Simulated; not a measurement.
# Lu7Te2Pd2, r2SCAN: a self-consistent calculation at fixed positions

Program: an electronic-structure code (development build), plane waves with its own PAW datasets. The cell matches entry 4344166 of the Crystallography Open Database, at 1.011 times its volume per atom.

## Input

Lengths are in Å, energies in eV and positions fractional. Keys for the starting density, mixing and convergence are left out.

```yaml
crystal:
  lattice:
    - [-1.949148, 7.62276, 4.741417]
    - [3.898297, 0.0, 0.0]
    - [1.949148, 7.62276, -4.741417]
  atoms:
    - { symbol: Lu, position: [0.0008, 0.0008, 0.9992] }
    - { symbol: Te, position: [0.2673, 0.7673, 0.7327] }
    - { symbol: Lu, position: [0.9094, 0.2657, 0.378] }
    - { symbol: Lu, position: [0.622, 0.2657, 0.0906] }
    - { symbol: Pd, position: [0.696, 0.9325, 0.831] }
    - { symbol: Pd, position: [0.169, 0.9325, 0.304] }
    - { symbol: Lu, position: [0.3102, 0.6267, 0.0568] }
    - { symbol: Lu, position: [0.9432, 0.6267, 0.6898] }
    - { symbol: Lu, position: [0.2868, 0.4172, 0.4524] }
    - { symbol: Lu, position: [0.5476, 0.4172, 0.7132] }
    - { symbol: Te, position: [0.6611, 0.6611, 0.3389] }
kpoints:
  mp_grid: { grid: [3, 5, 3], shift: [0.5, 0.0, 0.5] }
magnetization:
  spin_polarized: false
scf:
  occupations: { method: fermi_dirac }
  lower_state_search: "off"
hamiltonian:
  pseudopotentials: { kind: paw }
  xc: r2scan
basis:
  ecutwfc: 500
```

## Result

- Free energy: -131177.0077 eV per cell, -11925.1825 eV per atom (its zero depends on the PAW datasets)
- Energy extrapolated to zero smearing: -131176.8758 eV per cell
- Valence electrons: 243
- k-points at the start of the run: 16
- Spin: not polarised

Electrons near each atom are the smooth valence density's integral over a sphere (radii in Å: Lu 1.40, Te 1.40, Pd 1.40). The spheres may overlap, only waves up to 11 Å⁻¹ are summed, and the values aren't ionic charges.

| Atom | Electrons |
|---|---|
| Lu 1 | 22.72 |
| Te 2 | 14.32 |
| Lu 3 | 22.80 |
| Lu 4 | 22.80 |
| Pd 5 | 17.45 |
| Pd 6 | 17.45 |
| Lu 7 | 22.86 |
| Lu 8 | 22.86 |
| Lu 9 | 22.86 |
| Lu 10 | 22.86 |
| Te 11 | 14.33 |

Long-wave Fourier components of the smooth valence density, as its integral over the cell times exp(-iG·r), in electrons:

| h k l | d, Å | Re | Im |
|---|---|---|---|
| 0 0 1 | 8.052 | 5.12 | 1.68 |
| 1 0 0 | 8.052 | 5.12 | -1.68 |
| 1 0 1 | 7.623 | -26.0 | 0.00 |
| 1 0 -1 | 4.741 | 2.28 | 16.3 |
| 1 0 2 | 4.479 | 2.59 | -1.77 |
| 2 0 1 | 4.479 | 2.59 | 1.77 |
| 0 0 2 | 4.026 | -6.71 | 6.49 |
| 2 0 0 | 4.026 | -6.71 | -6.49 |
| 2 0 2 | 3.811 | -9.04 | 0.00 |
| 0 1 1 | 3.777 | 8.32 | 0.00 |
| 1 -1 0 | 3.777 | 8.32 | 0.00 |
| 1 -1 -1 | 3.606 | -24.4 | 1.42 |
| 0 1 0 | 3.606 | -24.4 | 1.42 |
| 1 1 1 | 3.259 | 11.0 | 0.70 |

This state isn't known to be the ground state.
